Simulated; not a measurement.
# I4Ge8Ni4, PBE: a self-consistent calculation at fixed positions

Program: an electronic-structure code (development build), plane waves with its own PAW datasets. The cell is a known structure type with other elements put in, at an estimated volume. It was generated, and needn't be a real material.

## Input

Lengths are in Å, energies in eV and positions fractional. Keys for the starting density, mixing and convergence are left out.

```yaml
crystal:
  lattice:
    - [0.0, 9.187189, 0.0]
    - [4.462399, 0.0, 0.0]
    - [2.231199, 4.593594, -8.585225]
  atoms:
    - { symbol: I, position: [0.29667, 0.29667, 0.40666] }
    - { symbol: I, position: [0.70333, 0.70333, 0.59334] }
    - { symbol: I, position: [0.73885, 0.5, 0.0] }
    - { symbol: I, position: [0.26115, 0.5, 0.0] }
    - { symbol: Ge, position: [0.6464, 0.30344, 0.39312] }
    - { symbol: Ge, position: [0.96048, 0.30344, 0.39312] }
    - { symbol: Ge, position: [0.3536, 0.69656, 0.60688] }
    - { symbol: Ge, position: [0.03952, 0.69656, 0.60688] }
    - { symbol: Ge, position: [0.07936, 0.07936, 0.84128] }
    - { symbol: Ge, position: [0.92064, 0.92064, 0.15872] }
    - { symbol: Ge, position: [0.42308, 0.92308, 0.15384] }
    - { symbol: Ge, position: [0.57692, 0.07692, 0.84616] }
    - { symbol: Ni, position: [0.39905, 0.14754, 0.70492] }
    - { symbol: Ni, position: [0.89603, 0.14754, 0.70492] }
    - { symbol: Ni, position: [0.60095, 0.85246, 0.29508] }
    - { symbol: Ni, position: [0.10397, 0.85246, 0.29508] }
kpoints:
  mp_grid: { grid: [3, 4, 2], shift: [0.0, 0.5, 0.5] }
magnetization:
  spin_polarized: false
scf:
  occupations: { method: fermi_dirac }
  lower_state_search: "off"
hamiltonian:
  pseudopotentials: { kind: paw }
  xc: pbe
basis:
  ecutwfc: 420
```

## Result

- Free energy: -87765.1826 eV per cell, -5485.3239 eV per atom (its zero depends on the PAW datasets)
- Energy extrapolated to zero smearing: -87765.0320 eV per cell
- Valence electrons: 252
- k-points at the start of the run: 12
- Spin: not polarised

Electrons near each atom are the smooth valence density's integral over a sphere (radii in Å: I 1.40, Ge 1.40, Ni 1.38). The spheres may overlap, only waves up to 11 Å⁻¹ are summed, and the values aren't ionic charges.

| Atom | Electrons |
|---|---|
| I 1 | 15.05 |
| I 2 | 15.05 |
| I 3 | 14.94 |
| I 4 | 14.94 |
| Ge 5 | 12.70 |
| Ge 6 | 12.70 |
| Ge 7 | 12.70 |
| Ge 8 | 12.70 |
| Ge 9 | 12.60 |
| Ge 10 | 12.60 |
| Ge 11 | 12.68 |
| Ge 12 | 12.68 |
| Ni 13 | 17.43 |
| Ni 14 | 17.43 |
| Ni 15 | 17.43 |
| Ni 16 | 17.43 |

Long-wave Fourier components of the smooth valence density, as its integral over the cell times exp(-iG·r), in electrons:

| h k l | d, Å | Re | Im |
|---|---|---|---|
| 0 0 1 | 8.585 | -26.1 | 0.00 |
| 1 0 0 | 8.101 | -2.24 | 0.00 |
| 1 0 1 | 8.101 | -2.24 | 0.00 |
| 1 0 2 | 4.858 | -3.60 | 0.00 |
| 1 0 -1 | 4.858 | -3.59 | 0.00 |
| 2 0 1 | 4.594 | -35.0 | 0.00 |
| 0 1 0 | 4.319 | 29.3 | 0.00 |
| 0 1 1 | 4.319 | 29.3 | 0.00 |
| 0 0 2 | 4.293 | -23.9 | 0.00 |
| 2 0 0 | 4.050 | 9.91 | 0.00 |
| 2 0 2 | 4.050 | 9.91 | 0.00 |
| 1 1 1 | 4.014 | 1.55 | 0.00 |
| 1 -1 0 | 4.014 | 1.54 | 0.00 |
| 1 1 2 | 3.636 | 0.15 | 0.00 |

This state isn't known to be the ground state.
